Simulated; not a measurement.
# TbGe2Co2, PBE: a self-consistent calculation at fixed positions

Program: an electronic-structure code (development build), plane waves with its own PAW datasets. The cell matches entry 1006161 of the Crystallography Open Database, at 1.002 times its volume per atom.

## Input

Lengths are in Å, energies in eV and positions fractional. Keys for the starting density, mixing and convergence are left out.

```yaml
crystal:
  lattice:
    - [-1.99109241, 1.99109241, 5.05554325]
    - [1.99109241, -1.99109241, 5.05554325]
    - [1.99109241, 1.99109241, -5.05554325]
  atoms:
    - { symbol: Tb, position: [0.0, 0.0, 0.0] }
    - { symbol: Ge, position: [0.3725, 0.3725, 0.0] }
    - { symbol: Ge, position: [0.6275, 0.6275, 0.0] }
    - { symbol: Co, position: [0.75, 0.25, 0.5] }
    - { symbol: Co, position: [0.25, 0.75, 0.5] }
kpoints:
  mp_grid: { grid: [5, 5, 6], shift: [0.0, 0.0, 0.0] }
magnetization:
  spin_polarized: true
scf:
  occupations: { method: gaussian, width: 0.0461 }
hamiltonian:
  pseudopotentials: { kind: paw }
  xc: pbe
basis:
  ecutwfc: 420
```

## Result

- Free energy: -28788.9342 eV per cell, -5757.7868 eV per atom (its zero depends on the PAW datasets)
- Energy extrapolated to zero smearing: -28788.9313 eV per cell
- Valence electrons: 81
- k-points at the start of the run: 76 (the crystal's symmetry wasn't imposed)
- Spin: collinear
- Total spin moment of the cell: about 6.0 μB

Electrons near each atom are the smooth valence density's integral over a sphere (radii in Å: Tb 1.40, Ge 1.40, Co 1.39). The spheres may overlap, only waves up to 11 Å⁻¹ are summed, and the values aren't ionic charges. The spin moments are the program's own, from other spheres that don't overlap.

| Atom | Electrons | Spin moment, μB |
|---|---|---|
| Tb 1 | 16.75 | 5.86 |
| Ge 2 | 13.41 | -0.01 |
| Ge 3 | 13.41 | -0.01 |
| Co 4 | 16.91 | 0.06 |
| Co 5 | 16.91 | 0.06 |

Long-wave Fourier components of the smooth valence density, as its integral over the cell times exp(-iG·r), in electrons:

| h k l | d, Å | Re | Im |
|---|---|---|---|
| 1 1 -1 | 5.056 | -15.7 | 0.00 |
| 0 1 0 | 3.705 | -1.69 | 0.00 |
| 1 0 -1 | 3.705 | -1.69 | 0.00 |
| 0 1 -1 | 3.705 | -1.69 | 0.00 |
| 1 0 0 | 3.705 | -1.69 | 0.00 |
| 1 -1 0 | 2.816 | 5.11 | 0.00 |
| 0 0 1 | 2.816 | 5.12 | 0.00 |
| 1 2 -1 | 2.573 | 23.1 | 0.00 |
| 1 2 -2 | 2.573 | 23.1 | 0.00 |
| 2 1 -2 | 2.573 | 23.1 | 0.00 |
| 2 1 -1 | 2.573 | 23.1 | 0.00 |
| 2 2 -2 | 2.528 | 15.2 | 0.00 |
| 0 2 -1 | 2.460 | 31.5 | 0.00 |
| 1 1 0 | 2.460 | 31.5 | 0.00 |

This state isn't known to be the ground state. An open f shell has many self-consistent states, and a run often ends in a higher one.
